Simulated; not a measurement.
# F6MgPd, PBE +U with spin-orbit coupling: a self-consistent calculation at fixed positions

Program: an electronic-structure code (development build), plane waves with its own PAW datasets. The cell is strained, with displaced atoms. It was generated, and needn't be a real material.

## Input

Lengths are in Å, energies in eV and positions fractional. Keys for the starting density, mixing and convergence are left out.

```yaml
crystal:
  lattice:
    - [2.383859, 4.222426, 0.022116]
    - [-2.667749, 4.386331, 0.010391]
    - [0.10521, -2.852652, 4.489853]
  atoms:
    - { symbol: F, position: [0.246612, 0.619093, 0.771542] }
    - { symbol: F, position: [0.907932, 0.242798, 0.775443] }
    - { symbol: F, position: [0.631216, 0.905424, 0.774134] }
    - { symbol: F, position: [0.75631, 0.36639, 0.220138] }
    - { symbol: F, position: [0.091891, 0.759739, 0.22291] }
    - { symbol: F, position: [0.373702, 0.090139, 0.222609] }
    - { symbol: Mg, position: [0.492304, 0.496666, 0.498241] }
    - { symbol: Pd, position: [0.003922, 0.001158, 0.999546], spin: 1, spin_axis: [0.01977, -0.53616, 0.84388] }
kpoints:
  mp_grid: { grid: [5, 4, 4], shift: [0.0, 0.0, 0.5] }
magnetization:
  noncollinear: true
  spin_orbit: true
scf:
  occupations: { method: fermi_dirac }
hamiltonian:
  pseudopotentials: { kind: paw_fr }
  xc: pbe
  hubbard:
    projectors: all-electron-ortho-atomic
    sites: [{ species: Pd, l: d, u_eff: 3.02 }]
basis:
  ecutwfc: 420
```

## Result

- Free energy: -13746.7799 eV per cell, -1718.3475 eV per atom (its zero depends on the PAW datasets)
- Energy extrapolated to zero smearing: -13746.7799 eV per cell
- Valence electrons: 70
- k-points at the start of the run: 80
- Spin: spinor wavefunctions, with every site's spin moment under 0.01 μB

Electrons near each atom are the smooth valence density's integral over a sphere (radii in Å: F 0.96, Mg 1.40, Pd 1.40). The spheres may overlap, only waves up to 11 Å⁻¹ are summed, and the values aren't ionic charges.

| Atom | Electrons |
|---|---|
| F 1 | 6.75 |
| F 2 | 6.74 |
| F 3 | 6.78 |
| F 4 | 6.77 |
| F 5 | 6.73 |
| F 6 | 6.80 |
| Mg 7 | 9.27 |
| Pd 8 | 18.93 |

Eigenvalues of the Hubbard occupation matrices (spin and orbital together):

- Pd 8 4d: 0.47 0.47 0.48 0.48 0.98 0.98 0.98 0.98 0.98 0.98

Long-wave Fourier components of the smooth valence density, as its integral over the cell times exp(-iG·r), in electrons:

| h k l | d, Å | Re | Im |
|---|---|---|---|
| 0 0 1 | 4.501 | 12.3 | 0.05 |
| 0 1 0 | 4.251 | 8.26 | -0.52 |
| 1 1 -1 | 4.086 | 8.10 | -0.72 |
| 1 0 0 | 4.046 | 7.88 | -0.58 |
| 0 1 -1 | 3.733 | 24.0 | 0.27 |
| 1 1 0 | 3.638 | 23.9 | 0.39 |
| 1 0 -1 | 3.572 | 23.6 | 0.13 |
| 0 1 1 | 2.695 | 14.7 | -0.57 |
| 1 0 1 | 2.649 | 14.4 | 0.37 |
| 1 1 -2 | 2.644 | 14.2 | -0.07 |
| 1 2 -1 | 2.564 | 2.46 | 0.17 |
| 1 -1 0 | 2.522 | 2.47 | 0.42 |
| 2 1 -1 | 2.424 | 1.45 | 0.36 |
| 0 1 -2 | 2.313 | 1.64 | -0.07 |

This state isn't known to be the ground state.
